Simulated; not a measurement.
# Sb4Be4Na4, a composed functional: a self-consistent calculation at fixed positions

Program: an electronic-structure code (development build), plane waves with its own PAW datasets. The cell is a crystal's, with a point defect. It was generated, and needn't be a real material.

## Input

Lengths are in Å, energies in eV and positions fractional. Keys for the starting density, mixing and convergence are left out.

```yaml
crystal:
  lattice:
    - [6.243243, 3.627478, -0.015559]
    - [-2.016613, 3.515816, -0.085302]
    - [4.208356, -0.120415, 9.384097]
  atoms:
    - { symbol: Sb, position: [0.029307, 0.615612, 0.239358] }
    - { symbol: Sb, position: [0.55221, 0.098515, 0.235065] }
    - { symbol: Be, position: [0.477492, 0.82819, 0.747322] }
    - { symbol: Sb, position: [0.950289, 0.381219, 0.74264] }
    - { symbol: Be, position: [0.303502, 0.401474, 0.752958] }
    - { symbol: Be, position: [0.746044, 0.84907, 0.779088] }
    - { symbol: Be, position: [0.21517, 0.083411, 0.250172] }
    - { symbol: Sb, position: [0.676966, 0.648987, 0.276964] }
    - { symbol: Na, position: [0.015695, 0.996633, 0.991782] }
    - { symbol: Na, position: [0.489429, 0.532116, 0.008583] }
    - { symbol: Na, position: [0.272528, 0.743244, 0.487708] }
    - { symbol: Na, position: [0.747366, 0.264497, 0.495726] }
kpoints:
  mp_grid: { grid: [3, 5, 2], shift: [0.0, 0.0, 0.0] }
magnetization:
  spin_polarized: false
scf:
  occupations: { method: fermi_dirac, width: 0.0145 }
  lower_state_search: "off"
hamiltonian:
  pseudopotentials: { kind: paw }
  xc:
    exchange: { pbe: { weight: 1.0, kappa: 0.867, mu: 0.2741 } }
    correlation: lda
basis:
  ecutwfc: 420
```

## Result

- Free energy: -32763.7624 eV per cell, -2730.3135 eV per atom (its zero depends on the PAW datasets)
- Energy extrapolated to zero smearing: -32763.7611 eV per cell
- Valence electrons: 104
- k-points at the start of the run: 16
- Spin: not polarised

Electrons near each atom are the smooth valence density's integral over a sphere (radii in Å: Sb 1.40, Be 1.31, Na 1.40). The spheres may overlap, only waves up to 11 Å⁻¹ are summed, and the values aren't ionic charges.

| Atom | Electrons |
|---|---|
| Sb 1 | 13.49 |
| Sb 2 | 13.84 |
| Be 3 | 1.65 |
| Sb 4 | 13.28 |
| Be 5 | 1.55 |
| Be 6 | 1.87 |
| Be 7 | 1.82 |
| Sb 8 | 13.97 |
| Na 9 | 8.23 |
| Na 10 | 8.27 |
| Na 11 | 8.25 |
| Na 12 | 8.25 |

Long-wave Fourier components of the smooth valence density, as the integral over the cell of the density times exp(-iG·r), in electrons:

| h k l | d, Å | Re | Im |
|---|---|---|---|
| 0 0 1 | 9.343 | -0.43 | -24.9 |
| 1 0 0 | 6.745 | 4.15 | 14.8 |
| 1 0 1 | 6.726 | 8.96 | 13.2 |
| 1 0 -1 | 4.726 | -5.58 | -17.8 |
| 1 0 2 | 4.707 | -9.09 | -15.7 |
| 0 0 2 | 4.671 | -20.6 | 1.07 |
| 0 1 -1 | 3.993 | -12.8 | 2.65 |
| 0 1 0 | 3.925 | -13.4 | 4.69 |
| 2 0 1 | 3.610 | 5.00 | -4.41 |
| 1 1 0 | 3.541 | 4.90 | -4.70 |
| 1 -1 1 | 3.524 | 8.90 | 0.39 |
| 0 1 -2 | 3.462 | 14.9 | -0.42 |
| 2 0 0 | 3.372 | 17.9 | -10.1 |
| 2 0 2 | 3.363 | -16.2 | 4.88 |

This state isn't known to be the ground state.
